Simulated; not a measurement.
# O6Sr2MoV, a composed functional: a self-consistent calculation at fixed positions

Program: an electronic-structure code (development build), plane waves with its own PAW datasets. The cell is a known structure type with other elements put in, at an estimated volume. It was generated, and needn't be a real material.

## Input

Lengths are in Å, energies in eV and positions fractional. Keys for the starting density, mixing and convergence are left out.

```yaml
crystal:
  lattice:
    - [0.0, 4.006697, 4.006697]
    - [4.006697, 0.0, 4.006697]
    - [4.006697, 4.006697, 0.0]
  atoms:
    - { symbol: O, position: [0.736, 0.264, 0.264] }
    - { symbol: O, position: [0.264, 0.736, 0.264] }
    - { symbol: O, position: [0.264, 0.736, 0.736] }
    - { symbol: O, position: [0.736, 0.264, 0.736] }
    - { symbol: O, position: [0.264, 0.264, 0.736] }
    - { symbol: O, position: [0.736, 0.736, 0.264] }
    - { symbol: Sr, position: [0.25, 0.25, 0.25] }
    - { symbol: Sr, position: [0.75, 0.75, 0.75] }
    - { symbol: Mo, position: [0.5, 0.5, 0.5], spin: 2.0 }
    - { symbol: V, position: [0.0, 0.0, 0.0], spin: -2.0 }
kpoints:
  mp_grid: { grid: [4, 4, 4], shift: [0.0, 0.0, 0.0] }
magnetization:
  spin_polarized: true
scf:
  occupations: { method: fermi_dirac }
hamiltonian:
  pseudopotentials: { kind: paw }
  xc: { exchange: { b88: 0.54, pbe: 0.46 }, correlation: pbe }
basis:
  ecutwfc: 420
```

## Result

- Free energy: -18401.0802 eV per cell, -1840.1080 eV per atom (its zero depends on the PAW datasets)
- Energy extrapolated to zero smearing: -18401.0226 eV per cell
- Valence electrons: 83
- k-points at the start of the run: 8
- Spin: collinear
- Total spin moment of the cell: about -2.3 μB

Electrons near each atom are the smooth valence density's integral over a sphere (radii in Å: O 0.95, Sr 1.40, Mo 1.40, V 1.40). The spheres may overlap, only waves up to 11 Å⁻¹ are summed, and the values aren't ionic charges. The spin moments are the program's own, from other spheres that don't overlap.

| Atom | Electrons | Spin moment, μB |
|---|---|---|
| O 1 | 5.74 | -0.01 |
| O 2 | 5.74 | -0.01 |
| O 3 | 5.74 | -0.01 |
| O 4 | 5.74 | -0.01 |
| O 5 | 5.74 | -0.01 |
| O 6 | 5.74 | -0.01 |
| Sr 7 | 8.01 | 0.00 |
| Sr 8 | 8.01 | 0.00 |
| Mo 9 | 14.15 | -0.05 |
| V 10 | 12.30 | -1.65 |

Long-wave Fourier components of the smooth valence density, as its integral over the cell times exp(-iG·r), in electrons:

| h k l | d, Å | Re | Im |
|---|---|---|---|
| 0 0 1 | 4.627 | -2.81 | 0.00 |
| 0 1 0 | 4.627 | -2.81 | 0.00 |
| 1 0 0 | 4.627 | -2.81 | 0.00 |
| 1 1 1 | 4.627 | -2.81 | 0.00 |
| 0 1 1 | 4.007 | 17.6 | 0.00 |
| 1 0 1 | 4.007 | 17.6 | 0.00 |
| 1 1 0 | 4.007 | 17.6 | 0.00 |
| 0 1 -1 | 2.833 | 15.2 | 0.00 |
| 1 0 -1 | 2.833 | 15.2 | 0.00 |
| 1 1 2 | 2.833 | 15.2 | 0.00 |
| 1 -1 0 | 2.833 | 15.2 | 0.00 |
| 1 2 1 | 2.833 | 15.2 | 0.00 |
| 2 1 1 | 2.833 | 15.2 | 0.00 |
| 0 1 2 | 2.416 | 1.81 | 0.00 |

This state isn't known to be the ground state.
